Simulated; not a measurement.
# Os4Te8, PBEsol: a self-consistent calculation at fixed positions

Program: an electronic-structure code (development build), plane waves with its own PAW datasets. The cell is a slab in vacuum. It was generated, and needn't be a real material.

## Input

Lengths are in Å, energies in eV and positions fractional. Keys for the starting density, mixing and convergence are left out.

```yaml
crystal:
  lattice:
    - [8.81391, 0.0, 0.0]
    - [-4.292814, -7.678853, 0.0]
    - [0.0, 0.0, 19.08313828]
  atoms:
    - { symbol: Os, position: [0.166723, 0.837103, 0.50253048] }
    - { symbol: Os, position: [0.672256, 0.335719, 0.50190415] }
    - { symbol: Os, position: [0.667081, 0.83067, 0.49974431] }
    - { symbol: Os, position: [0.169366, 0.334723, 0.50225541] }
    - { symbol: Te, position: [0.686637, 0.08647, 0.57504262] }
    - { symbol: Te, position: [0.411642, 0.590014, 0.57141511] }
    - { symbol: Te, position: [0.998485, 0.495885, 0.47336574] }
    - { symbol: Te, position: [0.912989, 0.81738, 0.57401468] }
    - { symbol: Te, position: [0.65133, 0.575284, 0.42495738] }
    - { symbol: Te, position: [0.926521, 0.087022, 0.43129551] }
    - { symbol: Te, position: [0.335344, 0.171905, 0.53462344] }
    - { symbol: Te, position: [0.423933, 0.845728, 0.42668009] }
kpoints:
  mp_grid: { grid: [3, 3, 1], shift: [0.5, 0.5, 0.0] }
magnetization:
  spin_polarized: false
scf:
  occupations: { method: fermi_dirac }
hamiltonian:
  pseudopotentials: { kind: paw }
  xc: pbesol
basis:
  ecutwfc: 420
```

## Result

- Free energy: -100204.4740 eV per cell, -8350.3728 eV per atom (its zero depends on the PAW datasets)
- Energy extrapolated to zero smearing: -100204.1903 eV per cell
- Valence electrons: 192
- k-points at the start of the run: 5
- Spin: not polarised

Electrons near each atom are the smooth valence density's integral over a sphere (radii in Å: Os 1.40, Te 1.40). The spheres may overlap, only waves up to 11 Å⁻¹ are summed, and the values aren't ionic charges.

| Atom | Electrons |
|---|---|
| Os 1 | 14.70 |
| Os 2 | 14.70 |
| Os 3 | 15.04 |
| Os 4 | 14.82 |
| Te 5 | 14.08 |
| Te 6 | 14.11 |
| Te 7 | 14.20 |
| Te 8 | 14.11 |
| Te 9 | 14.08 |
| Te 10 | 14.10 |
| Te 11 | 14.19 |
| Te 12 | 14.07 |

Long-wave Fourier components of the smooth valence density, as its integral over the cell times exp(-iG·r), in electrons:

| h k l | d, Å | Re | Im |
|---|---|---|---|
| 0 0 1 | 19.083 | -179 | 1.71 |
| 0 0 2 | 9.542 | 143 | -3.01 |
| 1 0 0 | 7.693 | -6.53 | 12.6 |
| 0 1 0 | 7.679 | 5.92 | 11.4 |
| 1 -1 0 | 7.595 | 7.73 | 13.4 |
| 1 0 1 | 7.135 | 6.76 | -12.1 |
| 1 0 -1 | 7.135 | 3.02 | -8.10 |
| 0 1 1 | 7.124 | -2.48 | -5.26 |
| 0 1 -1 | 7.124 | -6.60 | -12.7 |
| 1 -1 1 | 7.057 | -4.14 | -7.86 |
| 1 -1 -1 | 7.057 | -8.40 | -14.3 |
| 0 0 3 | 6.361 | -95.3 | 3.65 |
| 1 0 2 | 5.989 | -4.39 | 7.72 |
| 1 0 -2 | 5.989 | 3.17 | -0.82 |

This state isn't known to be the ground state.
